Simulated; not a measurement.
# CH4, r2SCAN: a self-consistent calculation at fixed positions

Program: an electronic-structure code (development build), plane waves with its own PAW datasets. The system is an isolated atom, molecule or cluster in a periodic box.

## Input

Lengths are in Å, energies in eV and positions fractional. Keys for the starting density, mixing and convergence are left out.

```yaml
crystal:
  lattice:
    - [9.079512, 0.0, 0.0]
    - [0.0, 9.697615, 0.0]
    - [0.0, 0.0, 9.136621]
  atoms:
    - { symbol: C, position: [0.511836579, 0.513443968, 0.494862047], spin: 1.0 }
    - { symbol: H, position: [0.577709476, 0.556876352, 0.408970025] }
    - { symbol: H, position: [0.57488672, 0.508213828, 0.591029975] }
    - { symbol: H, position: [0.473396132, 0.415978032, 0.468757227] }
    - { symbol: H, position: [0.422290524, 0.584021968, 0.519167525] }
kpoints:
  mp_grid: { grid: [1, 1, 1], shift: [0.0, 0.0, 0.0] }
magnetization:
  spin_polarized: true
scf:
  occupations: { method: fermi_dirac, width: 0.0286 }
hamiltonian:
  pseudopotentials: { kind: paw }
  xc: r2scan
basis:
  ecutwfc: 500
total_charge: 1
```

## Result

- Free energy: -304.9092 eV per cell, -60.9818 eV per atom (its zero depends on the PAW datasets)
- Energy extrapolated to zero smearing: -304.9092 eV per cell
- Valence electrons: 7
- k-points at the start of the run: 1
- Spin: collinear
- Total spin moment of the cell: about 1.0 μB

Electrons near each atom are the smooth valence density's integral over a sphere (radii in Å: C 1.06, H 0.66). The spheres may overlap, only waves up to 11 Å⁻¹ are summed, and the values aren't ionic charges. The spin moments are the program's own, from other spheres that don't overlap.

| Atom | Electrons | Spin moment, μB |
|---|---|---|
| C 1 | 4.52 | 0.11 |
| H 2 | 0.82 | 0.05 |
| H 3 | 0.82 | 0.08 |
| H 4 | 0.91 | 0.01 |
| H 5 | 0.71 | 0.15 |

Long-wave Fourier components of the smooth valence density, as its integral over the cell times exp(-iG·r), in electrons:

| h k l | d, Å | Re | Im |
|---|---|---|---|
| 0 1 0 | 9.698 | -6.46 | 0.56 |
| 0 0 1 | 9.137 | -6.42 | -0.21 |
| 1 0 0 | 9.079 | -6.47 | 0.52 |
| 0 1 1 | 6.650 | 5.94 | -0.33 |
| 0 1 -1 | 6.650 | 5.91 | -0.66 |
| 1 1 0 | 6.628 | 5.89 | -1.01 |
| 1 -1 0 | 6.628 | 6.04 | -0.04 |
| 1 0 1 | 6.440 | 5.98 | -0.22 |
| 1 0 -1 | 6.440 | 5.91 | -0.61 |
| 1 1 1 | 5.365 | -5.46 | 0.76 |
| 1 1 -1 | 5.365 | -5.40 | 0.94 |
| 1 -1 1 | 5.365 | -5.55 | -0.24 |
| 1 -1 -1 | 5.365 | -5.52 | 0.23 |
| 0 2 0 | 4.849 | 5.05 | -0.96 |

This state isn't known to be the ground state.
